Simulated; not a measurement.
# Li4Y4O8, r2SCAN: a self-consistent calculation at fixed positions

Program: an electronic-structure code (development build), plane waves with its own PAW datasets. The cell is strained, with displaced atoms. It was generated, and needn't be a real material.

## Input

Lengths are in Å, energies in eV and positions fractional. Keys for the starting density, mixing and convergence are left out.

```yaml
crystal:
  lattice:
    - [6.276854, -0.052933, -0.073281]
    - [-0.053495, 6.374309, -0.028862]
    - [-3.133527, 0.000481, 5.580827]
  atoms:
    - { symbol: Li, position: [0.253325, 0.586539, 0.014581] }
    - { symbol: Li, position: [0.715265, 0.09694, 0.462347] }
    - { symbol: Li, position: [0.718725, 0.349755, 0.030407] }
    - { symbol: Li, position: [0.280778, 0.880557, 0.51119] }
    - { symbol: "Y", position: [0.237831, 0.11938, 0.955824] }
    - { symbol: "Y", position: [0.736422, 0.634459, 0.511186] }
    - { symbol: "Y", position: [0.751338, 0.85479, 0.029977] }
    - { symbol: "Y", position: [0.247989, 0.34664, 0.488291] }
    - { symbol: O, position: [0.974621, 0.094683, 0.171372] }
    - { symbol: O, position: [0.983102, 0.647332, 0.241841] }
    - { symbol: O, position: [0.973582, 0.886219, 0.812835] }
    - { symbol: O, position: [0.98728, 0.351007, 0.68906] }
    - { symbol: O, position: [0.421084, 0.098331, 0.720912] }
    - { symbol: O, position: [0.551352, 0.598005, 0.757958] }
    - { symbol: O, position: [0.552941, 0.911208, 0.286445] }
    - { symbol: O, position: [0.450724, 0.403204, 0.223702] }
kpoints:
  mp_grid: { grid: [4, 3, 3], shift: [0.0, 0.0, 0.5] }
magnetization:
  spin_polarized: false
scf:
  occupations: { method: fermi_dirac, width: 0.0929 }
  lower_state_search: "off"
hamiltonian:
  pseudopotentials: { kind: paw }
  xc: r2scan
basis:
  ecutwfc: 500
```

## Result

- Free energy: -20833.3385 eV per cell, -1302.0837 eV per atom (its zero depends on the PAW datasets)
- Energy extrapolated to zero smearing: -20833.3385 eV per cell
- Valence electrons: 104
- k-points at the start of the run: 19
- Spin: not polarised

Electrons near each atom are the smooth valence density's integral over a sphere (radii in Å: Li 1.40, Y 1.40, O 0.95). The spheres may overlap, only waves up to 11 Å⁻¹ are summed, and the values aren't ionic charges.

| Atom | Electrons |
|---|---|
| Li 1 | 3.25 |
| Li 2 | 4.03 |
| Li 3 | 2.68 |
| Li 4 | 3.13 |
| Y 5 | 9.07 |
| Y 6 | 8.89 |
| Y 7 | 9.52 |
| Y 8 | 8.88 |
| O 9 | 5.75 |
| O 10 | 5.72 |
| O 11 | 5.72 |
| O 12 | 5.67 |
| O 13 | 5.76 |
| O 14 | 5.67 |
| O 15 | 5.74 |
| O 16 | 5.70 |

Long-wave Fourier components of the smooth valence density, as the integral over the cell of the density times exp(-iG·r), in electrons:

| h k l | d, Å | Re | Im |
|---|---|---|---|
| 0 1 0 | 6.373 | 3.73 | 0.17 |
| 0 0 1 | 5.544 | 1.65 | -0.44 |
| 1 0 -1 | 5.488 | 1.12 | 0.36 |
| 1 0 0 | 5.436 | 0.05 | 2.17 |
| 0 1 -1 | 4.202 | 10.4 | 1.28 |
| 1 -1 -1 | 4.179 | 0.95 | -3.80 |
| 1 -1 0 | 4.176 | 23.2 | -0.41 |
| 0 1 1 | 4.163 | 16.5 | 2.46 |
| 1 1 -1 | 4.138 | -3.29 | 5.02 |
| 1 1 0 | 4.098 | -17.7 | -0.55 |
| 1 0 -2 | 3.200 | -2.44 | 2.59 |
| 0 2 0 | 3.187 | 4.20 | -0.19 |
| 1 0 1 | 3.170 | 8.01 | 0.95 |
| 2 0 -1 | 3.138 | 2.97 | 2.03 |

This state isn't known to be the ground state.
